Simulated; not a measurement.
# Ba2Rh2F8, r2SCAN +U: a self-consistent calculation at fixed positions

Program: an electronic-structure code (development build), plane waves with its own PAW datasets. The cell is a known structure type with other elements put in, then strained and with its atoms displaced. It was generated, and needn't be a real material.

## Input

Lengths are in Å, energies in eV and positions fractional. Keys for the starting density, mixing and convergence are left out.

```yaml
crystal:
  lattice:
    - [4.201987, 0.088539, 0.041044]
    - [1.946739, -7.566293, -0.037843]
    - [-0.057314, -0.046781, -5.75528]
  atoms:
    - { symbol: Ba, position: [0.155561, 0.728063, 0.252933] }
    - { symbol: Ba, position: [0.873059, 0.289676, 0.712721] }
    - { symbol: Rh, position: [0.451286, 0.207312, 0.289155] }
    - { symbol: Rh, position: [0.599832, 0.814768, 0.806568] }
    - { symbol: F, position: [0.269104, 0.402674, 0.507644] }
    - { symbol: F, position: [0.719609, 0.603109, 0.980217] }
    - { symbol: F, position: [0.361998, 0.290308, 0.001235] }
    - { symbol: F, position: [0.648119, 0.675675, 0.486131] }
    - { symbol: F, position: [0.508202, 0.931456, 0.110263] }
    - { symbol: F, position: [0.476284, 0.048598, 0.604672] }
    - { symbol: F, position: [0.9528, 0.156727, 0.306838] }
    - { symbol: F, position: [0.065893, 0.846754, 0.790228] }
kpoints:
  mp_grid: { grid: [5, 3, 3], shift: [0.0, 0.5, 0.0] }
magnetization:
  spin_polarized: false
scf:
  occupations: { method: fermi_dirac }
  lower_state_search: "off"
hamiltonian:
  pseudopotentials: { kind: paw }
  xc: r2scan
  hubbard: { projectors: atomic, sites: [{ species: Rh, l: d, u_eff: 3.09 }] }
basis:
  ecutwfc: 500
```

## Result

- Free energy: -31241.9634 eV per cell, -2603.4969 eV per atom (its zero depends on the PAW datasets)
- Energy extrapolated to zero smearing: -31241.8988 eV per cell
- Valence electrons: 110
- k-points at the start of the run: 23
- Spin: not polarised

Electrons near each atom are the smooth valence density's integral over a sphere (radii in Å: Ba 1.40, Rh 1.40, F 0.96). The spheres may overlap, only waves up to 11 Å⁻¹ are summed, and the values aren't ionic charges.

| Atom | Electrons |
|---|---|
| Ba 1 | 7.36 |
| Ba 2 | 7.38 |
| Rh 3 | 16.68 |
| Rh 4 | 16.50 |
| F 5 | 6.79 |
| F 6 | 6.79 |
| F 7 | 6.86 |
| F 8 | 6.75 |
| F 9 | 6.76 |
| F 10 | 6.74 |
| F 11 | 6.74 |
| F 12 | 6.73 |

Eigenvalues of the Hubbard occupation matrices (for one spin):

- Rh 3 4d: 0.39 0.73 0.99 0.99 0.99
- Rh 4 4d: 0.40 0.65 0.99 1.00 1.00

Long-wave Fourier components of the smooth valence density, as its integral over the cell times exp(-iG·r), in electrons:

| h k l | d, Å | Re | Im |
|---|---|---|---|
| 0 1 0 | 7.605 | 11.7 | -0.16 |
| 0 0 1 | 5.754 | -1.14 | -0.17 |
| 0 1 1 | 4.622 | -17.8 | 11.7 |
| 0 1 -1 | 4.555 | 22.1 | 10.6 |
| 1 0 0 | 4.091 | -26.5 | 1.98 |
| 1 1 0 | 4.005 | -25.1 | 0.63 |
| 0 2 0 | 3.803 | -29.1 | 2.85 |
| 1 0 -1 | 3.371 | 9.05 | 1.89 |
| 1 1 -1 | 3.310 | -15.5 | -0.54 |
| 1 -1 0 | 3.301 | 7.30 | -1.17 |
| 1 0 1 | 3.299 | -13.7 | 7.36 |
| 1 1 1 | 3.265 | 9.44 | -7.99 |
| 0 2 1 | 3.195 | -23.3 | 13.3 |
| 1 2 0 | 3.170 | 14.2 | -1.00 |

This state isn't known to be the ground state.
